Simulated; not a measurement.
# SmCuAs3, r2SCAN: a self-consistent calculation at fixed positions

Program: an electronic-structure code (development build), plane waves with its own PAW datasets. The cell is a known structure type with other elements put in, then strained and with its atoms displaced. It was generated, and needn't be a real material.

## Input

Lengths are in Å, energies in eV and positions fractional. Keys for the starting density, mixing and convergence are left out.

```yaml
crystal:
  lattice:
    - [-0.000711, 4.234979, -0.039011]
    - [4.253404, -0.000711, -0.117366]
    - [2.275837, 2.166823, -5.339305]
  atoms:
    - { symbol: Sm, position: [0.142054, 0.101648, 0.687076] }
    - { symbol: Cu, position: [0.49362, 0.535851, 0.966624] }
    - { symbol: As, position: [0.87636, 0.420587, 0.211527] }
    - { symbol: As, position: [0.388773, 0.90604, 0.209482] }
    - { symbol: As, position: [0.751408, 0.700149, 0.53424] }
kpoints:
  mp_grid: { grid: [5, 5, 4], shift: [0.0, 0.5, 0.5] }
magnetization:
  spin_polarized: false
scf:
  occupations: { method: fermi_dirac, width: 0.0209 }
  lower_state_search: standard
hamiltonian:
  pseudopotentials: { kind: paw }
  xc: r2scan
basis:
  ecutwfc: 500
```

## Result

- Free energy: -29479.3478 eV per cell, -5895.8696 eV per atom (its zero depends on the PAW datasets)
- Energy extrapolated to zero smearing: -29479.3452 eV per cell
- Valence electrons: 80
- k-points at the start of the run: 50
- Spin: not polarised

Electrons near each atom are the smooth valence density's integral over a sphere (radii in Å: Sm 1.40, Cu 1.40, As 1.40). The spheres may overlap, only waves up to 11 Å⁻¹ are summed, and the values aren't ionic charges.

| Atom | Electrons |
|---|---|
| Sm 1 | 13.73 |
| Cu 2 | 18.92 |
| As 3 | 14.12 |
| As 4 | 14.10 |
| As 5 | 14.29 |

Long-wave Fourier components of the smooth valence density, as its integral over the cell times exp(-iG·r), in electrons:

| h k l | d, Å | Re | Im |
|---|---|---|---|
| 0 0 1 | 5.254 | 5.71 | -7.01 |
| 0 1 1 | 4.018 | -11.6 | 0.01 |
| 1 0 1 | 3.953 | -12.7 | -5.27 |
| 1 0 0 | 3.902 | -9.87 | 3.35 |
| 0 1 0 | 3.864 | -11.2 | 9.19 |
| 1 -1 0 | 3.001 | 12.3 | -5.40 |
| 1 1 1 | 2.997 | 12.4 | 5.73 |
| 0 1 2 | 2.780 | -19.6 | 5.02 |
| 1 0 2 | 2.724 | -15.8 | 2.93 |
| 1 0 -1 | 2.675 | -19.8 | -9.35 |
| 1 1 2 | 2.665 | -5.29 | 27.6 |
| 1 -1 -1 | 2.636 | -1.06 | -22.5 |
| 0 1 -1 | 2.631 | -14.9 | -6.20 |
| 0 0 2 | 2.627 | -0.54 | -12.3 |

This state isn't known to be the ground state.
